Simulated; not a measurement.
# H4O8S2, r2SCAN: a self-consistent calculation at fixed positions

Program: an electronic-structure code (development build), plane waves with its own PAW datasets. The cell is strained, with displaced atoms. It was generated, and needn't be a real material.

## Input

Lengths are in Å, energies in eV and positions fractional. Keys for the starting density, mixing and convergence are left out.

```yaml
crystal:
  lattice:
    - [4.16252, 2.45897, 0.021537]
    - [4.153017, -2.442761, 0.044108]
    - [-1.051719, -2.414639, -8.30882]
  atoms:
    - { symbol: H, position: [0.832173, 0.515626, 0.627122] }
    - { symbol: H, position: [0.351229, 0.800818, 0.873427] }
    - { symbol: H, position: [0.166138, 0.483999, 0.378291] }
    - { symbol: H, position: [0.636914, 0.212603, 0.127158] }
    - { symbol: O, position: [0.748367, 0.259103, 0.671101] }
    - { symbol: O, position: [0.57871, 0.924818, 0.829288] }
    - { symbol: O, position: [0.253869, 0.738704, 0.330761] }
    - { symbol: O, position: [0.434182, 0.075404, 0.173831] }
    - { symbol: O, position: [0.879639, 0.703733, 0.626936] }
    - { symbol: O, position: [0.176773, 0.744253, 0.874962] }
    - { symbol: O, position: [0.115803, 0.304784, 0.376504] }
    - { symbol: O, position: [0.822458, 0.247081, 0.123315] }
    - { symbol: S, position: [0.782942, 0.969868, 0.748915] }
    - { symbol: S, position: [0.215316, 0.027003, 0.246154] }
kpoints:
  mp_grid: { grid: [5, 4, 2], shift: [0.0, 0.0, 0.0] }
magnetization:
  spin_polarized: false
scf:
  occupations: { method: fermi_dirac, width: 0.0114 }
  lower_state_search: "off"
hamiltonian:
  pseudopotentials: { kind: paw }
  xc: r2scan
basis:
  ecutwfc: 500
```

## Result

- Free energy: -6416.8337 eV per cell, -458.3453 eV per atom (its zero depends on the PAW datasets)
- Energy extrapolated to zero smearing: -6416.8337 eV per cell
- Valence electrons: 64
- k-points at the start of the run: 22
- Spin: not polarised

Electrons near each atom are the smooth valence density's integral over a sphere (radii in Å: H 0.66, O 0.95, S 1.32). The spheres may overlap, only waves up to 11 Å⁻¹ are summed, and the values aren't ionic charges.

| Atom | Electrons |
|---|---|
| H 1 | 0.87 |
| H 2 | 0.94 |
| H 3 | 0.96 |
| H 4 | 0.97 |
| O 5 | 5.94 |
| O 6 | 5.96 |
| O 7 | 5.91 |
| O 8 | 5.91 |
| O 9 | 5.90 |
| O 10 | 5.88 |
| O 11 | 5.85 |
| O 12 | 5.89 |
| S 13 | 8.90 |
| S 14 | 8.47 |

Long-wave Fourier components of the smooth valence density, as its integral over the cell times exp(-iG·r), in electrons:

| h k l | d, Å | Re | Im |
|---|---|---|---|
| 0 0 1 | 8.311 | -0.03 | 0.14 |
| 0 0 2 | 4.156 | -17.9 | 0.03 |
| 1 0 -1 | 4.152 | 10.7 | -0.08 |
| 0 1 0 | 4.151 | 10.9 | 0.13 |
| 1 1 0 | 4.121 | 0.41 | 0.81 |
| 1 0 0 | 4.035 | 4.04 | 0.47 |
| 0 1 1 | 4.004 | -3.50 | -0.02 |
| 1 1 -1 | 3.904 | 15.3 | 0.32 |
| 1 1 1 | 3.511 | -6.39 | 0.15 |
| 0 1 -1 | 3.478 | 17.9 | -0.05 |
| 1 0 -2 | 3.460 | -17.6 | -0.42 |
| 1 0 1 | 3.265 | -21.7 | 0.42 |
| 0 1 2 | 3.233 | -21.6 | -0.75 |
| 1 1 -2 | 3.142 | 0.07 | -0.09 |

This state isn't known to be the ground state.
